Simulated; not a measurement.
# P2DyNi2, PBE +U: a self-consistent calculation at fixed positions

Program: an electronic-structure code (development build), plane waves with its own PAW datasets. The cell is a known structure type with other elements put in, then strained and with its atoms displaced. It was generated, and needn't be a real material.

## Input

Lengths are in Å, energies in eV and positions fractional. Keys for the starting density, mixing and convergence are left out.

```yaml
crystal:
  lattice:
    - [0.00675, 3.911676, -0.004723]
    - [3.943523, 0.00675, 0.000945]
    - [1.974001, 1.96489, -4.648744]
  atoms:
    - { symbol: P, position: [0.359676, 0.38739, 0.229418] }
    - { symbol: P, position: [0.649138, 0.631496, 0.737877] }
    - { symbol: Dy, position: [0.966255, 0.020447, 0.971762] }
    - { symbol: Ni, position: [0.778734, 0.264837, 0.469093] }
    - { symbol: Ni, position: [0.223116, 0.742291, 0.52345] }
kpoints:
  mp_grid: { grid: [5, 5, 4], shift: [0.5, 0.0, 0.0] }
magnetization:
  spin_polarized: true
scf:
  occupations: { method: cold, width: 0.0408 }
hamiltonian:
  pseudopotentials: { kind: paw }
  xc: pbe
  hubbard:
    projectors: all-electron-ortho-atomic
    sites: [{ species: Ni, l: d, u: 3.03, j: 0.78 }]
basis:
  ecutwfc: 420
```

## Result

- Free energy: -23798.6058 eV per cell, -4759.7212 eV per atom (its zero depends on the PAW datasets)
- Energy extrapolated to zero smearing: -23798.6062 eV per cell
- Valence electrons: 66
- k-points at the start of the run: 51
- Spin: collinear
- Total spin moment of the cell: about 4.7 μB

Electrons near each atom are the smooth valence density's integral over a sphere (radii in Å: P 1.39, Dy 1.40, Ni 1.38). The spheres may overlap, only waves up to 11 Å⁻¹ are summed, and the values aren't ionic charges. The spin moments are the program's own, from other spheres that don't overlap.

| Atom | Electrons | Spin moment, μB |
|---|---|---|
| P 1 | 5.02 | -0.01 |
| P 2 | 5.18 | -0.01 |
| Dy 3 | 17.93 | 4.65 |
| Ni 4 | 18.21 | 0.01 |
| Ni 5 | 18.23 | 0.01 |

Long-wave Fourier components of the smooth valence density, as its integral over the cell times exp(-iG·r), in electrons:

| h k l | d, Å | Re | Im |
|---|---|---|---|
| 0 0 1 | 4.647 | -15.4 | 2.13 |
| 0 1 0 | 3.631 | 8.43 | -1.57 |
| 0 1 1 | 3.630 | 7.69 | 0.54 |
| 1 0 1 | 3.608 | 9.03 | 5.12 |
| 1 0 0 | 3.602 | 16.0 | 3.06 |
| 1 1 1 | 2.782 | -11.9 | 3.25 |
| 1 -1 0 | 2.772 | -12.1 | 3.62 |
| 0 1 -1 | 2.437 | 17.3 | -3.67 |
| 0 1 2 | 2.436 | 18.2 | 2.73 |
| 1 0 2 | 2.431 | 5.94 | 5.71 |
| 1 0 -1 | 2.426 | 3.77 | 0.40 |
| 1 1 2 | 2.388 | 33.6 | 4.88 |
| 1 1 0 | 2.385 | 33.4 | 0.23 |
| 1 -1 1 | 2.383 | 33.2 | 6.12 |

This state isn't known to be the ground state. An open f shell has many self-consistent states, and a run often ends in a higher one.
